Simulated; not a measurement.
# DyCu5, PBE: a self-consistent calculation at fixed positions

Program: an electronic-structure code (development build), plane waves with its own PAW datasets. The cell is a known structure type with other elements put in, at an estimated volume. It was generated, and needn't be a real material.

## Input

Lengths are in Å, energies in eV and positions fractional. Keys for the starting density, mixing and convergence are left out.

```yaml
crystal:
  lattice:
    - [5.05260207, 0.0, 0.0]
    - [-2.52630104, 4.37568425, 0.0]
    - [0.0, 0.0, 4.16548778]
  atoms:
    - { symbol: Dy, position: [0.0, 0.0, 0.0], spin: 5.0 }
    - { symbol: Cu, position: [0.5, 0.0, 0.5], spin: 1.0 }
    - { symbol: Cu, position: [0.5, 0.5, 0.5], spin: 1.0 }
    - { symbol: Cu, position: [0.0, 0.5, 0.5], spin: 1.0 }
    - { symbol: Cu, position: [0.3333, 0.6667, 0.0], spin: 1.0 }
    - { symbol: Cu, position: [0.6666, 0.3333, 0.0], spin: 1.0 }
kpoints:
  mp_grid: { grid: [4, 4, 4], shift: [0.0, 0.0, 0.5] }
magnetization:
  spin_polarized: true
scf:
  occupations: { method: fermi_dirac }
hamiltonian:
  pseudopotentials: { kind: paw }
  xc: pbe
basis:
  ecutwfc: 420
```

## Result

- Free energy: -43732.2594 eV per cell, -7288.7099 eV per atom (its zero depends on the PAW datasets)
- Energy extrapolated to zero smearing: -43732.1214 eV per cell
- Valence electrons: 115
- k-points at the start of the run: 32 (the crystal's symmetry wasn't imposed)
- Spin: collinear
- Total spin moment of the cell: about 4.9 μB

Electrons near each atom are the smooth valence density's integral over a sphere (radii in Å: Dy 1.40, Cu 1.40). The spheres may overlap, only waves up to 11 Å⁻¹ are summed, and the values aren't ionic charges. The spin moments are the program's own, from other spheres that don't overlap.

| Atom | Electrons | Spin moment, μB |
|---|---|---|
| Dy 1 | 17.83 | 4.66 |
| Cu 2 | 18.78 | 0.02 |
| Cu 3 | 18.78 | 0.02 |
| Cu 4 | 18.78 | 0.02 |
| Cu 5 | 18.73 | 0.01 |
| Cu 6 | 18.73 | 0.01 |

Long-wave Fourier components of the smooth valence density, as its integral over the cell times exp(-iG·r), in electrons:

| h k l | d, Å | Re | Im |
|---|---|---|---|
| 0 1 0 | 4.376 | -17.7 | 0.00 |
| 1 -1 0 | 4.376 | -17.7 | -0.01 |
| 1 0 0 | 4.376 | -17.7 | -0.01 |
| 0 0 1 | 4.165 | -1.12 | 0.00 |
| 0 1 1 | 3.017 | 12.6 | 0.00 |
| 0 1 -1 | 3.017 | 12.7 | 0.00 |
| 1 -1 1 | 3.017 | 12.6 | 0.00 |
| 1 -1 -1 | 3.017 | 12.6 | 0.00 |
| 1 0 1 | 3.017 | 12.6 | 0.00 |
| 1 0 -1 | 3.017 | 12.6 | 0.00 |
| 1 -2 0 | 2.526 | 24.3 | 0.01 |
| 1 1 0 | 2.526 | 24.3 | 0.01 |
| 2 -1 0 | 2.526 | 24.3 | 0.02 |
| 0 2 0 | 2.188 | 33.8 | 0.00 |

This state isn't known to be the ground state. An open f shell has many self-consistent states, and a run often ends in a higher one.
